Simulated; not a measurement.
# H, r2SCAN: a self-consistent calculation at fixed positions

Program: an electronic-structure code (development build), plane waves with its own PAW datasets. The cell is a known structure type with other elements put in, at an estimated volume. It was generated, and needn't be a real material.

## Input

Lengths are in Å, energies in eV and positions fractional. Keys for the starting density, mixing and convergence are left out.

```yaml
crystal:
  lattice:
    - [-1.19381, 1.19381, 1.19381]
    - [1.19381, -1.19381, 1.19381]
    - [1.19381, 1.19381, -1.19381]
  atoms:
    - { symbol: H, position: [0.0, 0.0, 0.0] }
kpoints:
  mp_grid: { grid: [10, 10, 10], shift: [0.5, 0.5, 0.5] }
magnetization:
  spin_polarized: false
scf:
  occupations: { method: fermi_dirac }
  lower_state_search: "off"
hamiltonian:
  pseudopotentials: { kind: paw }
  xc: r2scan
basis:
  ecutwfc: 500
```

## Result

- Free energy: -14.0682 eV per cell, -14.0682 eV per atom (its zero depends on the PAW datasets)
- Energy extrapolated to zero smearing: -14.0651 eV per cell
- Valence electrons: 1
- k-points at the start of the run: 44
- Spin: not polarised

Electrons near each atom are the smooth valence density's integral over a sphere (radii in Å: H 0.66). The spheres may overlap, only waves up to 11 Å⁻¹ are summed, and the values aren't ionic charges.

| Atom | Electrons |
|---|---|
| H 1 | 0.40 |

Long-wave Fourier components of the smooth valence density, as its integral over the cell times exp(-iG·r), in electrons:

| h k l | d, Å | Re | Im |
|---|---|---|---|
| 0 0 1 | 1.688 | 0.20 | 0.00 |
| 0 1 0 | 1.688 | 0.20 | 0.00 |
| 0 1 -1 | 1.688 | 0.20 | 0.00 |
| 1 0 0 | 1.688 | 0.20 | 0.00 |
| 1 0 -1 | 1.688 | 0.20 | 0.00 |
| 1 -1 0 | 1.688 | 0.20 | 0.00 |
| 1 1 -1 | 1.194 | 0.08 | 0.00 |
| 1 -1 1 | 1.194 | 0.08 | 0.00 |
| 1 -1 -1 | 1.194 | 0.08 | 0.00 |
| 0 1 1 | 0.975 | 0.05 | 0.00 |
| 0 1 -2 | 0.975 | 0.05 | 0.00 |
| 0 2 -1 | 0.975 | 0.05 | 0.00 |
| 1 0 1 | 0.975 | 0.05 | 0.00 |
| 1 0 -2 | 0.975 | 0.05 | 0.00 |

This state isn't known to be the ground state.
